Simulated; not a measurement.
# Cl5BrK2Ti, LDA +U: a self-consistent calculation at fixed positions

Program: an electronic-structure code (development build), plane waves with its own PAW datasets. The cell is a crystal's, with a point defect. It was generated, and needn't be a real material.

## Input

Lengths are in Å, energies in eV and positions fractional. Keys for the starting density, mixing and convergence are left out.

```yaml
crystal:
  lattice:
    - [-0.11929, 4.750296, 4.791284]
    - [5.026076, -0.253962, 4.925956]
    - [4.886797, 4.745688, -0.114683]
  atoms:
    - { symbol: Cl, position: [0.763848, 0.211732, 0.236071] }
    - { symbol: Cl, position: [0.250979, 0.753616, 0.245807] }
    - { symbol: Cl, position: [0.193765, 0.794969, 0.768007] }
    - { symbol: Cl, position: [0.745893, 0.255778, 0.720146] }
    - { symbol: Cl, position: [0.27615, 0.18371, 0.737077] }
    - { symbol: Br, position: [0.795138, 0.699791, 0.22252] }
    - { symbol: K, position: [0.225869, 0.214386, 0.290081] }
    - { symbol: K, position: [0.761513, 0.685247, 0.765704] }
    - { symbol: Ti, position: [0.960266, 0.988271, 0.023083] }
kpoints:
  mp_grid: { grid: [3, 3, 3], shift: [0.5, 0.0, 0.5] }
magnetization:
  spin_polarized: true
scf:
  occupations: { method: fermi_dirac }
hamiltonian:
  pseudopotentials: { kind: paw }
  xc: lda
  hubbard:
    projectors: all-electron-ortho-atomic
    sites: [{ species: Ti, l: d, u_eff: 1.25 }]
    double_counting: amf
total_charge: -1
basis:
  ecutwfc: 420
```

## Result

- Free energy: -13367.0092 eV per cell, -1485.2232 eV per atom (its zero depends on the PAW datasets)
- Energy extrapolated to zero smearing: -13366.9948 eV per cell
- Valence electrons: 73
- k-points at the start of the run: 14
- Spin: collinear
- Total spin moment of the cell: about 1.0 μB

Electrons near each atom are the smooth valence density's integral over a sphere (radii in Å: Cl 1.28, Br 1.40, K 1.40, Ti 1.40). The spheres may overlap, only waves up to 11 Å⁻¹ are summed, and the values aren't ionic charges. The spin moments are the program's own, from other spheres that don't overlap.

| Atom | Electrons | Spin moment, μB |
|---|---|---|
| Cl 1 | 6.29 | 0.00 |
| Cl 2 | 6.21 | 0.01 |
| Cl 3 | 6.31 | 0.00 |
| Cl 4 | 6.21 | 0.01 |
| Cl 5 | 6.22 | 0.00 |
| Br 6 | 6.25 | 0.02 |
| K 7 | 7.82 | 0.00 |
| K 8 | 7.80 | 0.00 |
| Ti 9 | 11.36 | 0.67 |

Eigenvalues of the Hubbard occupation matrices (spin up; spin down):

- Ti 9 3d: 0.15 0.17 0.25 0.32 0.95; 0.10 0.13 0.16 0.24 0.30

Long-wave Fourier components of the smooth valence density, as its integral over the cell times exp(-iG·r), in electrons:

| h k l | d, Å | Re | Im |
|---|---|---|---|
| 0 1 0 | 5.902 | 12.5 | 0.20 |
| 1 0 0 | 5.687 | 14.3 | 2.27 |
| 0 0 1 | 5.686 | 9.53 | -0.85 |
| 1 1 1 | 5.507 | 12.0 | 1.85 |
| 0 1 1 | 5.011 | 6.43 | 3.71 |
| 1 1 0 | 4.911 | 7.65 | -2.26 |
| 1 0 1 | 4.865 | 6.31 | 1.89 |
| 1 -1 0 | 3.585 | 9.42 | -7.72 |
| 0 1 -1 | 3.548 | 10.2 | 6.40 |
| 1 2 1 | 3.511 | 12.1 | 2.48 |
| 1 0 -1 | 3.504 | 11.3 | 6.27 |
| 1 1 2 | 3.403 | 9.99 | 0.97 |
| 2 1 1 | 3.372 | 10.2 | 6.42 |
| 0 2 1 | 3.069 | 6.72 | 1.32 |

This state isn't known to be the ground state.
